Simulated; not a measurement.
# I2Sb2Se4Ta2, a composed functional: a self-consistent calculation at fixed positions

Program: an electronic-structure code (development build), plane waves with its own PAW datasets. The cell is a known structure type with other elements put in, at an estimated volume. It was generated, and needn't be a real material.

## Input

Lengths are in Å, energies in eV and positions fractional. Keys for the starting density, mixing and convergence are left out.

```yaml
crystal:
  lattice:
    - [0.0, 4.028972, 0.0]
    - [6.648068, -2.014486, 0.0]
    - [0.223586, 0.0, -10.085178]
  atoms:
    - { symbol: I, position: [0.36336, 0.72672, 0.9229] }
    - { symbol: I, position: [0.63664, 0.27328, 0.0771] }
    - { symbol: Sb, position: [0.29385, 0.5877, 0.31524] }
    - { symbol: Sb, position: [0.70615, 0.4123, 0.68476] }
    - { symbol: Se, position: [0.07442, 0.14884, 0.74199] }
    - { symbol: Se, position: [0.92558, 0.85116, 0.25801] }
    - { symbol: Se, position: [0.3611, 0.7222, 0.55477] }
    - { symbol: Se, position: [0.6389, 0.2778, 0.44523] }
    - { symbol: Ta, position: [0.0, 0.0, 0.5] }
    - { symbol: Ta, position: [0.0, 0.0, 0.0] }
kpoints:
  mp_grid: { grid: [5, 3, 2], shift: [0.5, 0.5, 0.5] }
magnetization:
  spin_polarized: false
scf:
  occupations: { method: fermi_dirac }
  lower_state_search: "off"
hamiltonian:
  pseudopotentials: { kind: paw }
  xc: { exchange: { slater: 0.65, rpw86: 0.35 }, correlation: lyp }
basis:
  ecutwfc: 420
```

## Result

- Free energy: -68554.8552 eV per cell, -6855.4855 eV per atom (its zero depends on the PAW datasets)
- Energy extrapolated to zero smearing: -68554.6591 eV per cell
- Valence electrons: 154
- k-points at the start of the run: 15
- Spin: not polarised

Electrons near each atom are the smooth valence density's integral over a sphere (radii in Å: I 1.40, Sb 1.40, Se 1.40, Ta 1.40). The spheres may overlap, only waves up to 11 Å⁻¹ are summed, and the values aren't ionic charges.

| Atom | Electrons |
|---|---|
| I 1 | 15.12 |
| I 2 | 15.12 |
| Sb 3 | 13.04 |
| Sb 4 | 13.04 |
| Se 5 | 15.07 |
| Se 6 | 15.07 |
| Se 7 | 15.05 |
| Se 8 | 15.05 |
| Ta 9 | 11.01 |
| Ta 10 | 11.05 |

Long-wave Fourier components of the smooth valence density, as its integral over the cell times exp(-iG·r), in electrons:

| h k l | d, Å | Re | Im |
|---|---|---|---|
| 0 0 1 | 10.085 | -13.2 | 0.00 |
| 0 1 0 | 6.646 | 7.67 | 0.00 |
| 0 1 1 | 5.607 | 20.5 | 0.00 |
| 0 1 -1 | 5.494 | -3.47 | 0.00 |
| 0 0 2 | 5.043 | 12.9 | 0.00 |
| 0 1 2 | 4.061 | -5.38 | 0.00 |
| 0 1 -2 | 3.975 | 23.7 | 0.00 |
| 1 0 0 | 3.856 | 1.36 | 0.00 |
| 1 -1 0 | 3.856 | 1.36 | 0.00 |
| 1 0 1 | 3.609 | 9.70 | 0.00 |
| 1 -1 -1 | 3.609 | 9.70 | 0.00 |
| 1 0 -1 | 3.594 | -5.18 | 0.00 |
| 1 -1 1 | 3.594 | -5.18 | 0.00 |
| 0 0 3 | 3.362 | 12.3 | 0.00 |

This state isn't known to be the ground state.
